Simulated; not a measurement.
# O10V4Li2, PBE: a self-consistent calculation at fixed positions

Program: an electronic-structure code (development build), plane waves with its own PAW datasets. The cell is strained, with displaced atoms. It was generated, and needn't be a real material.

## Input

Lengths are in Å, energies in eV and positions fractional. Keys for the starting density, mixing and convergence are left out.

```yaml
crystal:
  lattice:
    - [-11.90715657, -0.02168994, -0.15779698]
    - [0.01572212, -5.15968576, 1.85400462]
    - [0.03483276, 5.16703138, 1.87420598]
  atoms:
    - { symbol: O, position: [0.87427688, 0.95395711, 0.04886501], spin: 0.0 }
    - { symbol: O, position: [0.12739137, 0.04118469, 0.94836084], spin: 0.0 }
    - { symbol: O, position: [0.37460529, 0.04918427, 0.96086766], spin: 0.0 }
    - { symbol: O, position: [0.62677803, 0.95707207, 0.0463999], spin: 0.0 }
    - { symbol: V, position: [0.598613, 0.79598373, 0.20817782], spin: 2.0 }
    - { symbol: V, position: [0.40241557, 0.21017024, 0.7941217], spin: 2.0 }
    - { symbol: V, position: [0.0996861, 0.20581809, 0.79425119], spin: 2.0 }
    - { symbol: V, position: [0.90065926, 0.79462556, 0.21063838], spin: 2.0 }
    - { symbol: O, position: [0.92721798, 0.23636382, 0.76178734], spin: 0.0 }
    - { symbol: O, position: [0.07374187, 0.76372911, 0.23907025], spin: 0.0 }
    - { symbol: O, position: [0.42664411, 0.76617559, 0.23898687], spin: 0.0 }
    - { symbol: O, position: [0.57145591, 0.2388142, 0.76494947], spin: 0.0 }
    - { symbol: Li, position: [0.25081909, 0.89077403, 0.10834519], spin: 0.0 }
    - { symbol: Li, position: [0.74984646, 0.11274734, 0.8927018], spin: 0.0 }
    - { symbol: O, position: [0.7503255, 0.71422878, 0.28507564], spin: 0.0 }
    - { symbol: O, position: [0.24996139, 0.28281832, 0.71487421], spin: 0.0 }
kpoints:
  mp_grid: { grid: [2, 5, 5], shift: [0.5, 0.0, 0.5] }
magnetization:
  spin_polarized: true
scf:
  occupations: { method: gaussian, width: 0.0244 }
hamiltonian:
  pseudopotentials: { kind: paw }
  xc: pbe
basis:
  ecutwfc: 420
```

## Result

- Free energy: -17744.7729 eV per cell, -1109.0483 eV per atom (its zero depends on the PAW datasets)
- Energy extrapolated to zero smearing: -17744.7728 eV per cell
- Valence electrons: 118
- k-points at the start of the run: 25
- Spin: collinear
- Total spin moment of the cell: about 2.0 μB

Electrons near each atom are the smooth valence density's integral over a sphere (radii in Å: O 0.95, V 1.40, Li 1.40). The spheres may overlap, only waves up to 11 Å⁻¹ are summed, and the values aren't ionic charges. The spin moments are the program's own, from other spheres that don't overlap.

| Atom | Electrons | Spin moment, μB |
|---|---|---|
| O 1 | 5.59 | -0.05 |
| O 2 | 5.60 | -0.05 |
| O 3 | 5.56 | -0.06 |
| O 4 | 5.58 | -0.06 |
| V 5 | 13.15 | 0.44 |
| V 6 | 13.13 | 0.42 |
| V 7 | 13.26 | 0.40 |
| V 8 | 13.24 | 0.38 |
| O 9 | 5.68 | 0.00 |
| O 10 | 5.68 | 0.00 |
| O 11 | 5.68 | 0.00 |
| O 12 | 5.69 | 0.00 |
| Li 13 | 2.77 | 0.00 |
| Li 14 | 2.77 | 0.00 |
| O 15 | 5.63 | -0.06 |
| O 16 | 5.63 | -0.07 |

Long-wave Fourier components of the smooth valence density, as its integral over the cell times exp(-iG·r), in electrons:

| h k l | d, Å | Re | Im |
|---|---|---|---|
| 1 0 0 | 11.904 | -0.19 | -0.07 |
| 2 0 0 | 5.952 | 11.5 | 0.03 |
| 0 1 -1 | 5.163 | -48.8 | -0.03 |
| 1 1 -1 | 4.743 | -10.4 | -0.35 |
| 1 -1 1 | 4.731 | 10.2 | 0.35 |
| 3 0 0 | 3.968 | -0.70 | -0.07 |
| 2 1 -1 | 3.907 | -14.9 | -0.21 |
| 2 -1 1 | 3.893 | -14.1 | -0.29 |
| 0 0 1 | 3.510 | 30.6 | -0.27 |
| 0 1 0 | 3.502 | 31.1 | -0.20 |
| 1 0 -1 | 3.391 | -22.5 | -0.28 |
| 1 -1 0 | 3.381 | 22.0 | -0.35 |
| 1 0 1 | 3.343 | 21.6 | -0.07 |
| 1 1 0 | 3.338 | -21.6 | 0.40 |

This state isn't known to be the ground state.
